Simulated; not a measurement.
# Ag2SiGeCa, PBE: a self-consistent calculation at fixed positions

Program: an electronic-structure code (development build), plane waves with its own PAW datasets. The cell is a crystal's, with a point defect. It was generated, and needn't be a real material.

## Input

Lengths are in Å, energies in eV and positions fractional. Keys for the starting density, mixing and convergence are left out.

```yaml
crystal:
  lattice:
    - [-0.041728, 4.153291, 0.00505]
    - [4.298615, -0.041728, -0.007843]
    - [2.138342, 2.049408, -5.247788]
  atoms:
    - { symbol: Ag, position: [0.710688, 0.19702, 0.546323] }
    - { symbol: Ag, position: [0.308294, 0.730485, 0.480768] }
    - { symbol: Si, position: [0.464171, 0.484592, 0.185069] }
    - { symbol: Ge, position: [0.579193, 0.597925, 0.789792] }
    - { symbol: Ca, position: [0.963377, 0.006545, 0.94724] }
kpoints:
  mp_grid: { grid: [5, 5, 4], shift: [0.5, 0.0, 0.0] }
magnetization:
  spin_polarized: false
scf:
  occupations: { method: fermi_dirac }
  lower_state_search: "off"
hamiltonian:
  pseudopotentials: { kind: paw }
  xc: pbe
basis:
  ecutwfc: 420
```

## Result

- Free energy: -21928.3194 eV per cell, -4385.6639 eV per atom (its zero depends on the PAW datasets)
- Energy extrapolated to zero smearing: -21928.2987 eV per cell
- Valence electrons: 66
- k-points at the start of the run: 51
- Spin: not polarised

Electrons near each atom are the smooth valence density's integral over a sphere (radii in Å: Ag 1.40, Si 1.40, Ge 1.40, Ca 1.40). The spheres may overlap, only waves up to 11 Å⁻¹ are summed, and the values aren't ionic charges.

| Atom | Electrons |
|---|---|
| Ag 1 | 18.29 |
| Ag 2 | 18.32 |
| Si 3 | 3.68 |
| Ge 4 | 13.53 |
| Ca 5 | 8.60 |

Long-wave Fourier components of the smooth valence density, as its integral over the cell times exp(-iG·r), in electrons:

| h k l | d, Å | Re | Im |
|---|---|---|---|
| 0 0 1 | 5.246 | -20.4 | 14.7 |
| 0 1 1 | 3.982 | 0.12 | -3.06 |
| 0 1 0 | 3.972 | -1.14 | 6.67 |
| 1 0 0 | 3.864 | -13.8 | 6.94 |
| 1 0 1 | 3.858 | 0.01 | -3.34 |
| 1 -1 0 | 3.016 | -7.62 | 9.86 |
| 1 1 1 | 2.957 | -9.52 | 1.91 |
| 0 1 2 | 2.718 | 1.53 | -4.98 |
| 0 1 -1 | 2.708 | 0.88 | 3.73 |
| 1 0 -1 | 2.678 | 18.4 | 7.84 |
| 1 0 2 | 2.672 | 10.7 | -3.56 |
| 0 0 2 | 2.623 | 16.0 | 3.33 |
| 1 -1 -1 | 2.620 | 28.6 | -12.2 |
| 1 -1 1 | 2.610 | 26.5 | 2.85 |

This state isn't known to be the ground state.
